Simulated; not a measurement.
# I16Zr8, a composed functional: a self-consistent calculation at fixed positions

Program: an electronic-structure code (development build), plane waves with its own PAW datasets. The cell is a slab in vacuum. It was generated, and needn't be a real material.

## Input

Lengths are in Å, energies in eV and positions fractional. Keys for the starting density, mixing and convergence are left out.

```yaml
crystal:
  lattice:
    - [6.819951, 0.0, 0.0]
    - [-0.048793, 3.756311, 0.0]
    - [0.0, 0.0, 41.419111]
  atoms:
    - { symbol: I, position: [0.965499, 0.275367, 0.163488] }
    - { symbol: I, position: [0.791017, 0.304659, 0.526953] }
    - { symbol: I, position: [0.84588, 0.783205, 0.245954] }
    - { symbol: I, position: [0.649115, 0.801492, 0.611363] }
    - { symbol: I, position: [0.313241, 0.254455, 0.255883] }
    - { symbol: I, position: [0.16041, 0.27664, 0.621575] }
    - { symbol: I, position: [0.478651, 0.758425, 0.145443] }
    - { symbol: I, position: [0.274508, 0.828539, 0.514911] }
    - { symbol: Zr, position: [0.570554, 0.285467, 0.206534] }
    - { symbol: Zr, position: [0.389797, 0.364225, 0.566337] }
    - { symbol: Zr, position: [0.214297, 0.768529, 0.199802] }
    - { symbol: Zr, position: [0.023249, 0.824299, 0.568596] }
    - { symbol: Zr, position: [0.194212, 0.274553, 0.02121] }
    - { symbol: Zr, position: [0.002423, 0.258712, 0.386434] }
    - { symbol: Zr, position: [0.803324, 0.765335, 0.018918] }
    - { symbol: Zr, position: [0.612116, 0.833652, 0.385613] }
    - { symbol: I, position: [0.576859, 0.239939, 0.061069] }
    - { symbol: I, position: [0.383585, 0.293086, 0.423612] }
    - { symbol: I, position: [0.225487, 0.793124, 0.346687] }
    - { symbol: I, position: [0.022843, 0.845574, 0.709112] }
    - { symbol: I, position: [0.73419, 0.30983, 0.331956] }
    - { symbol: I, position: [0.551903, 0.324291, 0.695562] }
    - { symbol: I, position: [0.077415, 0.758537, 0.07402] }
    - { symbol: I, position: [0.895029, 0.785836, 0.439641] }
kpoints:
  mp_grid: { grid: [3, 5, 1], shift: [0.5, 0.5, 0.0] }
magnetization:
  spin_polarized: false
scf:
  occupations: { method: fermi_dirac, width: 0.0155 }
  lower_state_search: "off"
hamiltonian:
  pseudopotentials: { kind: paw }
  xc: { exchange: rpw86, correlation: lyp }
basis:
  ecutwfc: 420
```

## Result

- Free energy: -154767.0213 eV per cell, -6448.6259 eV per atom (its zero depends on the PAW datasets)
- Energy extrapolated to zero smearing: -154767.0145 eV per cell
- Valence electrons: 368
- k-points at the start of the run: 8
- Spin: not polarised

Electrons near each atom are the smooth valence density's integral over a sphere (radii in Å: I 1.40, Zr 1.40). The spheres may overlap, only waves up to 11 Å⁻¹ are summed, and the values aren't ionic charges.

| Atom | Electrons |
|---|---|
| I 1 | 15.19 |
| I 2 | 15.18 |
| I 3 | 15.15 |
| I 4 | 15.13 |
| I 5 | 15.20 |
| I 6 | 15.16 |
| I 7 | 15.14 |
| I 8 | 15.21 |
| Zr 9 | 10.01 |
| Zr 10 | 10.03 |
| Zr 11 | 10.04 |
| Zr 12 | 10.04 |
| Zr 13 | 9.86 |
| Zr 14 | 10.07 |
| Zr 15 | 9.86 |
| Zr 16 | 10.04 |
| I 17 | 15.17 |
| I 18 | 15.22 |
| I 19 | 15.21 |
| I 20 | 14.88 |
| I 21 | 15.17 |
| I 22 | 14.90 |
| I 23 | 15.16 |
| I 24 | 15.17 |

Long-wave Fourier components of the smooth valence density, as the integral over the cell of the density times exp(-iG·r), in electrons:

| h k l | d, Å | Re | Im |
|---|---|---|---|
| 0 0 1 | 41.419 | -76.9 | -90.7 |
| 0 0 2 | 20.710 | 14.1 | -74.5 |
| 0 0 3 | 13.806 | 25.8 | -13.4 |
| 0 0 4 | 10.355 | -7.93 | -4.12 |
| 0 0 5 | 8.284 | 34.6 | -5.52 |
| 0 0 6 | 6.903 | -13.0 | -79.2 |
| 1 0 0 | 6.819 | 9.97 | -6.23 |
| 1 0 1 | 6.729 | -3.07 | 5.03 |
| 1 0 -1 | 6.729 | 0.17 | 0.55 |
| 1 0 2 | 6.477 | -0.59 | 1.39 |
| 1 0 -2 | 6.477 | 15.4 | -4.51 |
| 1 0 3 | 6.114 | 8.72 | 4.08 |
| 1 0 -3 | 6.114 | -5.02 | 13.0 |
| 0 0 7 | 5.917 | 8.90 | -4.51 |

This state isn't known to be the ground state.
